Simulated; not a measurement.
# Lu3SiGa2Fe3, PBE: a self-consistent calculation at fixed positions

Program: an electronic-structure code (development build), plane waves with its own PAW datasets. The cell is a known structure type with other elements put in, then strained and with its atoms displaced. It was generated, and needn't be a real material.

## Input

Lengths are in Å, energies in eV and positions fractional. Keys for the starting density, mixing and convergence are left out.

```yaml
crystal:
  lattice:
    - [3.461741, 5.94211, -0.046684]
    - [-3.383502, 5.896939, -0.081394]
    - [0.021182, -0.045127, 4.113343]
  atoms:
    - { symbol: Lu, position: [0.548237, 0.466238, 0.458611] }
    - { symbol: Lu, position: [0.419016, 0.960065, 0.498508] }
    - { symbol: Lu, position: [0.011689, 0.585368, 0.481138] }
    - { symbol: Si, position: [0.064975, 0.970062, 0.469232] }
    - { symbol: Ga, position: [0.313718, 0.343044, 0.972423] }
    - { symbol: Ga, position: [0.681244, 0.675467, 0.007436] }
    - { symbol: Fe, position: [0.235961, 0.745138, 0.997407] }
    - { symbol: Fe, position: [0.724244, 0.031673, 0.012134] }
    - { symbol: Fe, position: [0.032173, 0.218796, 0.024483] }
kpoints:
  mp_grid: { grid: [3, 3, 5], shift: [0.0, 0.0, 0.0] }
magnetization:
  spin_polarized: false
scf:
  occupations: { method: fermi_dirac }
  lower_state_search: "off"
hamiltonian:
  pseudopotentials: { kind: paw }
  xc: pbe
basis:
  ecutwfc: 420
```

## Result

- Free energy: -65840.4548 eV per cell, -7315.6061 eV per atom (its zero depends on the PAW datasets)
- Energy extrapolated to zero smearing: -65840.2294 eV per cell
- Valence electrons: 153
- k-points at the start of the run: 23
- Spin: not polarised

Electrons near each atom are the smooth valence density's integral over a sphere (radii in Å: Lu 1.40, Si 1.40, Ga 1.40, Fe 1.40). The spheres may overlap, only waves up to 11 Å⁻¹ are summed, and the values aren't ionic charges.

| Atom | Electrons |
|---|---|
| Lu 1 | 22.91 |
| Lu 2 | 23.10 |
| Lu 3 | 22.93 |
| Si 4 | 3.53 |
| Ga 5 | 12.33 |
| Ga 6 | 12.27 |
| Fe 7 | 15.72 |
| Fe 8 | 15.34 |
| Fe 9 | 15.47 |

Long-wave Fourier components of the smooth valence density, as its integral over the cell times exp(-iG·r), in electrons:

| h k l | d, Å | Re | Im |
|---|---|---|---|
| 1 0 0 | 5.960 | -12.1 | -10.3 |
| 1 1 0 | 5.918 | -8.18 | -2.99 |
| 0 1 0 | 5.891 | -11.5 | 10.9 |
| 0 0 1 | 4.112 | -0.66 | -9.68 |
| 2 1 0 | 3.438 | -17.9 | 9.28 |
| 1 -1 0 | 3.422 | -9.60 | 0.68 |
| 1 1 -1 | 3.412 | 12.5 | 9.71 |
| 0 1 -1 | 3.404 | 18.2 | -15.9 |
| 1 2 0 | 3.398 | -10.8 | -14.8 |
| 1 0 -1 | 3.388 | 12.8 | 2.89 |
| 1 0 1 | 3.382 | 20.3 | 3.04 |
| 1 1 1 | 3.343 | 8.23 | 2.52 |
| 0 1 1 | 3.341 | 17.7 | -7.69 |
| 2 0 0 | 2.980 | 16.8 | -9.07 |

This state isn't known to be the ground state.
